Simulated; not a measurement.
# Cd4Pr2, PBE +U: a self-consistent calculation at fixed positions

Program: an electronic-structure code (development build), plane waves with its own PAW datasets. The cell is strained, with displaced atoms. It was generated, and needn't be a real material.

## Input

Lengths are in Å, energies in eV and positions fractional. Keys for the starting density, mixing and convergence are left out.

```yaml
crystal:
  lattice:
    - [5.146957, 0.180137, 0.097704]
    - [-2.350731, 4.299604, 3.38423]
    - [2.484218, -4.304674, 3.488361]
  atoms:
    - { symbol: Cd, position: [0.421997, 0.098307, 0.364251] }
    - { symbol: Cd, position: [0.303743, 0.513881, 0.954905] }
    - { symbol: Cd, position: [0.691994, 0.469594, 0.112998] }
    - { symbol: Cd, position: [0.662668, 0.896397, 0.618431] }
    - { symbol: Pr, position: [0.98567, 0.956193, 0.989871] }
    - { symbol: Pr, position: [0.005553, 0.534309, 0.497036] }
kpoints:
  mp_grid: { grid: [4, 4, 4], shift: [0.5, 0.5, 0.5] }
magnetization:
  spin_polarized: true
scf:
  occupations: { method: gaussian, width: 0.0153 }
hamiltonian:
  pseudopotentials: { kind: paw }
  xc: pbe
  hubbard:
    projectors: all-electron-ortho-atomic
    sites: [{ species: Pr, l: f, u_eff: 6.48 }]
basis:
  ecutwfc: 420
```

## Result

- Free energy: -46886.2977 eV per cell, -7814.3829 eV per atom (its zero depends on the PAW datasets)
- Energy extrapolated to zero smearing: -46886.2975 eV per cell
- Valence electrons: 106
- k-points at the start of the run: 32
- Spin: collinear
- Total spin moment of the cell: about 4.8 μB

Electrons near each atom are the smooth valence density's integral over a sphere (radii in Å: Cd 1.40, Pr 1.40). The spheres may overlap, only waves up to 11 Å⁻¹ are summed, and the values aren't ionic charges. The spin moments are the program's own, from other spheres that don't overlap.

| Atom | Electrons | Spin moment, μB |
|---|---|---|
| Cd 1 | 18.78 | 0.01 |
| Cd 2 | 18.85 | 0.01 |
| Cd 3 | 18.92 | 0.01 |
| Cd 4 | 18.78 | 0.01 |
| Pr 5 | 10.44 | 2.10 |
| Pr 6 | 10.43 | 2.10 |

Long-wave Fourier components of the smooth valence density, as its integral over the cell times exp(-iG·r), in electrons:

| h k l | d, Å | Re | Im |
|---|---|---|---|
| 0 0 1 | 5.416 | 5.67 | -7.41 |
| 0 1 0 | 5.398 | -6.55 | 3.39 |
| 1 0 0 | 4.574 | -17.5 | 6.72 |
| 0 1 -1 | 4.384 | -13.6 | -6.96 |
| 1 -1 1 | 4.301 | -10.9 | 7.22 |
| 1 0 1 | 4.191 | 4.98 | 0.33 |
| 1 -1 0 | 4.039 | 1.22 | -1.53 |
| 0 1 1 | 3.434 | -43.3 | 3.27 |
| 1 1 0 | 3.117 | -13.8 | 11.2 |
| 1 0 -1 | 3.059 | 5.96 | -12.7 |
| 1 -1 2 | 2.949 | 9.31 | 2.33 |
| 1 -2 1 | 2.889 | -13.9 | -1.26 |
| 1 1 1 | 2.790 | 24.2 | -2.06 |
| 1 0 2 | 2.729 | 40.6 | -7.82 |

This state isn't known to be the ground state. An open f shell has many self-consistent states, and a run often ends in a higher one.
